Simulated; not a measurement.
# AsC4N4, BLYP: a self-consistent calculation at fixed positions

Program: an electronic-structure code (development build), plane waves with its own PAW datasets. The system is an isolated atom, molecule or cluster in a periodic box.

## Input

Lengths are in Å, energies in eV and positions fractional. Keys for the starting density, mixing and convergence are left out.

```yaml
crystal:
  lattice:
    - [14.508867, 0.0, 0.0]
    - [0.0, 14.508867, 0.0]
    - [0.0, 0.0, 14.508867]
  atoms:
    - { symbol: As, position: [0.5, 0.5, 0.5] }
    - { symbol: C, position: [0.570351248, 0.570351248, 0.570351248] }
    - { symbol: "N", position: [0.616511042, 0.616511042, 0.616511042] }
    - { symbol: C, position: [0.570351248, 0.429648752, 0.429648752] }
    - { symbol: "N", position: [0.616511042, 0.383488958, 0.383488958] }
    - { symbol: C, position: [0.429648752, 0.570351248, 0.429648752] }
    - { symbol: "N", position: [0.383488958, 0.616511042, 0.383488958] }
    - { symbol: C, position: [0.429648752, 0.429648752, 0.570351248] }
    - { symbol: "N", position: [0.383488958, 0.383488958, 0.616511042] }
  symmetry: { detect: false, time_reversal: true }
kpoints:
  mp_grid: { grid: [1, 1, 1], shift: [0.0, 0.0, 0.0] }
magnetization:
  spin_polarized: false
scf:
  occupations: { method: fermi_dirac }
  lower_state_search: "off"
hamiltonian:
  pseudopotentials: { kind: paw }
  xc: blyp
total_charge: -1
basis:
  ecutwfc: 420
```

## Result

- Free energy: -7408.0202 eV per cell, -823.1134 eV per atom (its zero depends on the PAW datasets)
- Energy extrapolated to zero smearing: -7407.8292 eV per cell
- Valence electrons: 52
- k-points at the start of the run: 1
- Spin: not polarised

Electrons near each atom are the smooth valence density's integral over a sphere (radii in Å: As 1.40, C 1.06, N 1.02). The spheres may overlap, only waves up to 11 Å⁻¹ are summed, and the values aren't ionic charges.

| Atom | Electrons |
|---|---|
| As 1 | 15.78 |
| C 2 | 4.88 |
| N 3 | 5.23 |
| C 4 | 4.88 |
| N 5 | 5.23 |
| C 6 | 4.88 |
| N 7 | 5.23 |
| C 8 | 4.88 |
| N 9 | 5.23 |

Long-wave Fourier components of the smooth valence density, as its integral over the cell times exp(-iG·r), in electrons:

| h k l | d, Å | Re | Im |
|---|---|---|---|
| 0 0 1 | 14.509 | -43.9 | 0.00 |
| 0 1 0 | 14.509 | -43.9 | 0.00 |
| 1 0 0 | 14.509 | -43.9 | 0.00 |
| 0 1 1 | 10.259 | 37.7 | 0.00 |
| 0 1 -1 | 10.259 | 37.7 | 0.00 |
| 1 0 1 | 10.259 | 37.7 | 0.00 |
| 1 0 -1 | 10.259 | 37.7 | 0.00 |
| 1 1 0 | 10.259 | 37.7 | 0.00 |
| 1 -1 0 | 10.259 | 37.7 | 0.00 |
| 1 1 1 | 8.377 | -32.8 | -7.24 |
| 1 1 -1 | 8.377 | -32.8 | 7.24 |
| 1 -1 1 | 8.377 | -32.8 | 7.24 |
| 1 -1 -1 | 8.377 | -32.8 | -7.24 |
| 0 0 2 | 7.254 | 24.5 | 0.00 |

This state isn't known to be the ground state.
